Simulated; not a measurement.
# CoRu2Sb2, r2SCAN: a self-consistent calculation at fixed positions

Program: an electronic-structure code (development build), plane waves with its own PAW datasets. The cell is a known structure type with other elements put in, then strained and with its atoms displaced. It was generated, and needn't be a real material.

## Input

Lengths are in Å, energies in eV and positions fractional. Keys for the starting density, mixing and convergence are left out.

```yaml
crystal:
  lattice:
    - [-0.040736, 4.362441, 0.114752]
    - [4.291798, -0.040736, 0.007154]
    - [2.117322, 2.029177, -5.025489]
  atoms:
    - { symbol: Co, position: [0.988038, 0.0054, 0.992653] }
    - { symbol: Ru, position: [0.748536, 0.253546, 0.498553] }
    - { symbol: Ru, position: [0.255895, 0.73604, 0.49824] }
    - { symbol: Sb, position: [0.369914, 0.361218, 0.250884] }
    - { symbol: Sb, position: [0.620528, 0.591333, 0.75134] }
kpoints:
  mp_grid: { grid: [5, 5, 4], shift: [0.0, 0.5, 0.0] }
magnetization:
  spin_polarized: false
scf:
  occupations: { method: fermi_dirac }
  lower_state_search: "off"
hamiltonian:
  pseudopotentials: { kind: paw }
  xc: r2scan
basis:
  ecutwfc: 500
```

## Result

- Free energy: -29906.8929 eV per cell, -5981.3786 eV per atom (its zero depends on the PAW datasets)
- Energy extrapolated to zero smearing: -29906.7837 eV per cell
- Valence electrons: 79
- k-points at the start of the run: 51
- Spin: not polarised

Electrons near each atom are the smooth valence density's integral over a sphere (radii in Å: Co 1.39, Ru 1.40, Sb 1.40). The spheres may overlap, only waves up to 11 Å⁻¹ are summed, and the values aren't ionic charges.

| Atom | Electrons |
|---|---|
| Co 1 | 15.92 |
| Ru 2 | 15.45 |
| Ru 3 | 15.42 |
| Sb 4 | 13.61 |
| Sb 5 | 13.63 |

Long-wave Fourier components of the smooth valence density, as its integral over the cell times exp(-iG·r), in electrons:

| h k l | d, Å | Re | Im |
|---|---|---|---|
| 0 0 1 | 5.081 | -11.5 | 0.43 |
| 1 0 0 | 4.083 | -1.77 | 0.62 |
| 0 1 0 | 3.959 | -3.13 | -2.91 |
| 0 1 1 | 3.947 | 1.40 | -1.78 |
| 1 0 1 | 3.931 | -0.65 | 1.36 |
| 1 -1 0 | 3.087 | 10.8 | 0.17 |
| 1 1 1 | 3.029 | 10.6 | 3.62 |
| 1 0 -1 | 2.745 | 24.1 | 0.77 |
| 1 -1 -1 | 2.679 | 28.0 | -0.09 |
| 0 1 -1 | 2.664 | 23.2 | 0.71 |
| 0 1 2 | 2.654 | 22.6 | 2.24 |
| 1 1 0 | 2.648 | 29.8 | 0.95 |
| 1 0 2 | 2.609 | 22.2 | 2.14 |
| 1 -1 1 | 2.599 | 29.1 | 1.08 |

This state isn't known to be the ground state.
